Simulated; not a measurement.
# ScGaNi2, r2SCAN +U: a self-consistent calculation at fixed positions

Program: an electronic-structure code (development build), plane waves with its own PAW datasets. The cell matches entry 1523490 of the Crystallography Open Database, at 1.000 times its volume per atom.

## Input

Lengths are in Å, energies in eV and positions fractional. Keys for the starting density, mixing and convergence are left out.

```yaml
crystal:
  lattice:
    - [0.0, 3.012405, 3.012405]
    - [3.012405, 0.0, 3.012405]
    - [3.012405, 3.012405, 0.0]
  atoms:
    - { symbol: Sc, position: [0.5, 0.5, 0.5] }
    - { symbol: Ga, position: [0.0, 0.0, 0.0] }
    - { symbol: Ni, position: [0.25, 0.25, 0.25] }
    - { symbol: Ni, position: [0.75, 0.75, 0.75] }
kpoints:
  mp_grid: { grid: [5, 5, 5], shift: [0.0, 0.0, 0.0] }
magnetization:
  spin_polarized: false
scf:
  occupations: { method: fermi_dirac, width: 0.0709 }
  lower_state_search: "off"
hamiltonian:
  pseudopotentials: { kind: paw }
  xc: r2scan
  hubbard:
    projectors: all-electron-ortho-atomic
    sites: [{ species: Ni, l: d, u_eff: 1.88 }]
basis:
  ecutwfc: 500
```

## Result

- Free energy: -17621.9030 eV per cell, -4405.4758 eV per atom (its zero depends on the PAW datasets)
- Energy extrapolated to zero smearing: -17621.8765 eV per cell
- Valence electrons: 60
- k-points at the start of the run: 10
- Spin: not polarised

Electrons near each atom are the smooth valence density's integral over a sphere (radii in Å: Sc 1.40, Ga 1.40, Ni 1.38). The spheres may overlap, only waves up to 11 Å⁻¹ are summed, and the values aren't ionic charges.

| Atom | Electrons |
|---|---|
| Sc 1 | 9.85 |
| Ga 2 | 12.36 |
| Ni 3 | 17.83 |
| Ni 4 | 17.83 |

Eigenvalues of the Hubbard occupation matrices (for one spin):

- Ni 3 3d: 0.87 0.87 0.91 0.91 0.91
- Ni 4 3d: 0.87 0.87 0.91 0.91 0.91

Long-wave Fourier components of the smooth valence density, as its integral over the cell times exp(-iG·r), in electrons:

| h k l | d, Å | Re | Im |
|---|---|---|---|
| 0 0 1 | 3.478 | 2.72 | 0.00 |
| 0 1 0 | 3.478 | 2.72 | 0.00 |
| 1 0 0 | 3.478 | 2.72 | 0.00 |
| 1 1 1 | 3.478 | 2.72 | 0.00 |
| 0 1 1 | 3.012 | -12.0 | 0.00 |
| 1 0 1 | 3.012 | -12.0 | 0.00 |
| 1 1 0 | 3.012 | -12.0 | 0.00 |
| 1 2 1 | 2.130 | 33.7 | 0.00 |
| 2 1 1 | 2.130 | 33.7 | 0.00 |
| 0 1 -1 | 2.130 | 33.7 | 0.00 |
| 1 0 -1 | 2.130 | 33.7 | 0.00 |
| 1 1 2 | 2.130 | 33.7 | 0.00 |
| 1 -1 0 | 2.130 | 33.7 | 0.00 |
| 0 1 2 | 1.817 | 2.89 | 0.00 |

This state isn't known to be the ground state.
